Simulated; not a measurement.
# ZnY, PBEsol: a self-consistent calculation at fixed positions

Program: an electronic-structure code (development build), plane waves with its own PAW datasets. The cell is a known structure type with other elements put in, at an estimated volume. It was generated, and needn't be a real material.

## Input

Lengths are in Å, energies in eV and positions fractional. Keys for the starting density, mixing and convergence are left out.

```yaml
crystal:
  lattice:
    - [3.500398, 0.0, 0.0]
    - [0.0, 3.500398, 0.0]
    - [0.0, 0.0, 3.500398]
  atoms:
    - { symbol: Zn, position: [0.0, 0.0, 0.0] }
    - { symbol: "Y", position: [0.5, 0.5, 0.5] }
kpoints:
  mp_grid: { grid: [5, 5, 5], shift: [0.0, 0.0, 0.0] }
magnetization:
  spin_polarized: false
scf:
  occupations: { method: fermi_dirac }
  lower_state_search: "off"
hamiltonian:
  pseudopotentials: { kind: paw }
  xc: pbesol
basis:
  ecutwfc: 420
```

## Result

- Free energy: -7076.7073 eV per cell, -3538.3536 eV per atom (its zero depends on the PAW datasets)
- Energy extrapolated to zero smearing: -7076.6650 eV per cell
- Valence electrons: 23
- k-points at the start of the run: 10
- Spin: not polarised

Electrons near each atom are the smooth valence density's integral over a sphere (radii in Å: Zn 1.40, Y 1.40). The spheres may overlap, only waves up to 11 Å⁻¹ are summed, and the values aren't ionic charges.

| Atom | Electrons |
|---|---|
| Zn 1 | 11.29 |
| Y 2 | 8.88 |

Long-wave Fourier components of the smooth valence density, as its integral over the cell times exp(-iG·r), in electrons:

| h k l | d, Å | Re | Im |
|---|---|---|---|
| 0 0 1 | 3.500 | 3.01 | 0.00 |
| 0 1 0 | 3.500 | 3.01 | 0.00 |
| 1 0 0 | 3.500 | 3.01 | 0.00 |
| 0 1 1 | 2.475 | 11.5 | 0.00 |
| 0 1 -1 | 2.475 | 11.5 | 0.00 |
| 1 0 1 | 2.475 | 11.5 | 0.00 |
| 1 0 -1 | 2.475 | 11.5 | 0.00 |
| 1 1 0 | 2.475 | 11.5 | 0.00 |
| 1 -1 0 | 2.475 | 11.5 | 0.00 |
| 1 1 1 | 2.021 | 3.38 | 0.00 |
| 1 1 -1 | 2.021 | 3.38 | 0.00 |
| 1 -1 1 | 2.021 | 3.38 | 0.00 |
| 1 -1 -1 | 2.021 | 3.38 | 0.00 |
| 0 0 2 | 1.750 | 7.73 | 0.00 |

This state isn't known to be the ground state.
